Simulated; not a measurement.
# Rb4Se6, PBE: a self-consistent calculation at fixed positions

Program: an electronic-structure code (development build), plane waves with its own PAW datasets. The cell is a slab in vacuum. It was generated, and needn't be a real material.

## Input

Lengths are in Å, energies in eV and positions fractional. Keys for the starting density, mixing and convergence are left out.

```yaml
crystal:
  lattice:
    - [6.769124, 0.0, 0.0]
    - [-2.318636, -6.658192, 0.0]
    - [0.0, 0.0, 20.933703]
  atoms:
    - { symbol: Rb, position: [0.861291, 0.121593, 0.297923] }
    - { symbol: Rb, position: [0.102469, 0.895919, 0.100729] }
    - { symbol: Se, position: [0.181479, 0.819007, 0.280619] }
    - { symbol: Se, position: [0.767567, 0.184914, 0.101143] }
    - { symbol: Se, position: [0.365006, 0.045997, 0.350927] }
    - { symbol: Se, position: [0.621626, 0.951761, 0.162824] }
    - { symbol: Se, position: [0.895471, 0.596947, 0.348015] }
    - { symbol: Se, position: [0.071118, 0.422679, 0.167199] }
    - { symbol: Rb, position: [0.465283, 0.581992, 0.029479] }
    - { symbol: Rb, position: [0.54788, 0.435474, 0.217285] }
kpoints:
  mp_grid: { grid: [3, 3, 1], shift: [0.5, 0.5, 0.0] }
magnetization:
  spin_polarized: false
scf:
  occupations: { method: fermi_dirac }
  lower_state_search: "off"
hamiltonian:
  pseudopotentials: { kind: paw }
  xc: pbe
basis:
  ecutwfc: 420
```

## Result

- Free energy: -45888.1971 eV per cell, -4588.8197 eV per atom (its zero depends on the PAW datasets)
- Energy extrapolated to zero smearing: -45888.1063 eV per cell
- Valence electrons: 132
- k-points at the start of the run: 5
- Spin: not polarised

Electrons near each atom are the smooth valence density's integral over a sphere (radii in Å: Rb 1.40, Se 1.40). The spheres may overlap, only waves up to 11 Å⁻¹ are summed, and the values aren't ionic charges.

| Atom | Electrons |
|---|---|
| Rb 1 | 7.46 |
| Rb 2 | 7.44 |
| Se 3 | 15.01 |
| Se 4 | 15.28 |
| Se 5 | 15.03 |
| Se 6 | 15.34 |
| Se 7 | 14.85 |
| Se 8 | 14.90 |
| Rb 9 | 7.43 |
| Rb 10 | 7.45 |

Long-wave Fourier components of the smooth valence density, as the integral over the cell of the density times exp(-iG·r), in electrons:

| h k l | d, Å | Re | Im |
|---|---|---|---|
| 0 0 1 | 20.934 | 22.0 | -102 |
| 0 0 2 | 10.467 | -38.7 | -16.2 |
| 0 0 3 | 6.978 | 7.09 | -11.8 |
| 0 1 0 | 6.658 | 13.0 | 1.58 |
| 1 0 0 | 6.393 | 8.88 | 4.87 |
| 0 1 1 | 6.345 | 0.52 | -21.2 |
| 0 1 -1 | 6.345 | -3.38 | 3.19 |
| 1 0 1 | 6.114 | -2.95 | 0.62 |
| 1 0 -1 | 6.114 | -6.43 | 22.1 |
| 1 -1 0 | 5.628 | -35.4 | -5.82 |
| 0 1 2 | 5.618 | -22.1 | -4.97 |
| 0 1 -2 | 5.618 | 10.2 | -5.01 |
| 1 0 2 | 5.456 | 7.05 | 8.83 |
| 1 0 -2 | 5.456 | -26.7 | 3.39 |

This state isn't known to be the ground state.
